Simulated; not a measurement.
# Sb2In2, PBE: a self-consistent calculation at fixed positions

Program: an electronic-structure code (development build), plane waves with its own PAW datasets. The cell is strained, with displaced atoms. It was generated, and needn't be a real material.

## Input

Lengths are in Å, energies in eV and positions fractional. Keys for the starting density, mixing and convergence are left out.

```yaml
crystal:
  lattice:
    - [5.993787, 0.037181, 0.272131]
    - [0.03487, 5.453903, 0.092957]
    - [0.145927, 0.05315, 3.070065]
  atoms:
    - { symbol: Sb, position: [0.993982, 0.485623, 0.140085] }
    - { symbol: Sb, position: [0.501374, 0.969854, 0.801706] }
    - { symbol: In, position: [0.998914, 0.994524, 0.972156] }
    - { symbol: In, position: [0.491055, 0.510955, 0.022519] }
kpoints:
  mp_grid: { grid: [3, 4, 6], shift: [0.5, 0.0, 0.5] }
magnetization:
  spin_polarized: false
scf:
  occupations: { method: fermi_dirac }
hamiltonian:
  pseudopotentials: { kind: paw }
  xc: pbe
basis:
  ecutwfc: 420
```

## Result

- Free energy: -24163.4774 eV per cell, -6040.8694 eV per atom (its zero depends on the PAW datasets)
- Energy extrapolated to zero smearing: -24163.4314 eV per cell
- Valence electrons: 56
- k-points at the start of the run: 36
- Spin: not polarised

Electrons near each atom are the smooth valence density's integral over a sphere (radii in Å: Sb 1.40, In 1.40). The spheres may overlap, only waves up to 11 Å⁻¹ are summed, and the values aren't ionic charges.

| Atom | Electrons |
|---|---|
| Sb 1 | 13.18 |
| Sb 2 | 13.20 |
| In 3 | 11.53 |
| In 4 | 11.56 |

Long-wave Fourier components of the smooth valence density, as its integral over the cell times exp(-iG·r), in electrons:

| h k l | d, Å | Re | Im |
|---|---|---|---|
| 1 0 0 | 5.974 | 0.01 | 0.05 |
| 0 1 0 | 5.451 | -0.15 | 2.32 |
| 1 1 0 | 4.047 | -2.89 | -3.09 |
| 1 -1 0 | 4.006 | -2.98 | 3.61 |
| 0 0 1 | 3.059 | 23.7 | 1.85 |
| 2 0 0 | 2.987 | 32.6 | 1.46 |
| 1 0 1 | 2.831 | 2.77 | -12.4 |
| 0 2 0 | 2.726 | 29.2 | 3.99 |
| 0 1 1 | 2.707 | -4.62 | 16.7 |
| 2 1 0 | 2.631 | -0.01 | 0.12 |
| 0 1 -1 | 2.630 | -0.61 | -14.8 |
| 1 0 -1 | 2.626 | 2.37 | 11.3 |
| 2 -1 0 | 2.608 | -0.05 | -2.83 |
| 1 1 1 | 2.550 | 5.95 | -1.97 |

This state isn't known to be the ground state.
